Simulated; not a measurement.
# Ir13, r2SCAN: a self-consistent calculation at fixed positions

Program: an electronic-structure code (development build), plane waves with its own PAW datasets. The cell is a slab in vacuum. It was generated, and needn't be a real material.

## Input

Lengths are in Å, energies in eV and positions fractional. Keys for the starting density, mixing and convergence are left out.

```yaml
crystal:
  lattice:
    - [2.775568, 0.0, 0.0]
    - [1.344189, 2.36237, 0.0]
    - [0.0, 0.0, 40.424052]
  atoms:
    - { symbol: Ir, position: [0.214878, 0.093797, 0.029277] }
    - { symbol: Ir, position: [0.453511, 0.557516, 0.078512] }
    - { symbol: Ir, position: [0.760341, 0.877314, 0.133486] }
    - { symbol: Ir, position: [0.010607, 0.225711, 0.184293] }
    - { symbol: Ir, position: [0.361521, 0.54364, 0.244325] }
    - { symbol: Ir, position: [0.665508, 0.878996, 0.292786] }
    - { symbol: Ir, position: [0.979134, 0.266356, 0.349052] }
    - { symbol: Ir, position: [0.286578, 0.565811, 0.405193] }
    - { symbol: Ir, position: [0.672354, 0.913181, 0.450625] }
    - { symbol: Ir, position: [0.967222, 0.259968, 0.508352] }
    - { symbol: Ir, position: [0.306516, 0.57787, 0.562255] }
    - { symbol: Ir, position: [0.490579, 0.019374, 0.615127] }
    - { symbol: Ir, position: [0.84777, 0.433962, 0.668172] }
kpoints:
  mp_grid: { grid: [7, 7, 1], shift: [0.5, 0.5, 0.0] }
magnetization:
  spin_polarized: false
scf:
  occupations: { method: fermi_dirac, width: 0.1362 }
  lower_state_search: "off"
hamiltonian:
  pseudopotentials: { kind: paw }
  xc: r2scan
basis:
  ecutwfc: 500
```

## Result

- Free energy: -155328.6226 eV per cell, -11948.3556 eV per atom (its zero depends on the PAW datasets)
- Energy extrapolated to zero smearing: -155328.1930 eV per cell
- Valence electrons: 221
- k-points at the start of the run: 25
- Spin: not polarised

Electrons near each atom are the smooth valence density's integral over a sphere (radii in Å: Ir 1.40). The spheres may overlap, only waves up to 11 Å⁻¹ are summed, and the values aren't ionic charges.

| Atom | Electrons |
|---|---|
| Ir 1 | 16.17 |
| Ir 2 | 16.38 |
| Ir 3 | 16.30 |
| Ir 4 | 16.20 |
| Ir 5 | 16.29 |
| Ir 6 | 16.35 |
| Ir 7 | 16.12 |
| Ir 8 | 16.56 |
| Ir 9 | 16.53 |
| Ir 10 | 16.13 |
| Ir 11 | 16.25 |
| Ir 12 | 16.28 |
| Ir 13 | 15.98 |

Long-wave Fourier components of the smooth valence density, as its integral over the cell times exp(-iG·r), in electrons:

| h k l | d, Å | Re | Im |
|---|---|---|---|
| 0 0 1 | 40.424 | -47.8 | -67.6 |
| 0 0 2 | 20.212 | 17.1 | -45.0 |
| 0 0 3 | 13.475 | 9.30 | -4.74 |
| 0 0 4 | 10.106 | -14.4 | -10.7 |
| 0 0 5 | 8.085 | 1.70 | -24.4 |
| 0 0 6 | 6.737 | 2.34 | -1.86 |
| 0 0 7 | 5.775 | 0.60 | -2.41 |
| 0 0 8 | 5.053 | -6.98 | -22.1 |
| 0 0 9 | 4.492 | 1.08 | -5.80 |
| 0 0 10 | 4.042 | -9.82 | 0.28 |
| 0 0 11 | 3.675 | -4.30 | 1.11 |
| 0 0 12 | 3.369 | 10.2 | -15.6 |
| 0 0 13 | 3.110 | -8.61 | 2.90 |
| 0 0 14 | 2.887 | -2.89 | -4.35 |

This state isn't known to be the ground state.
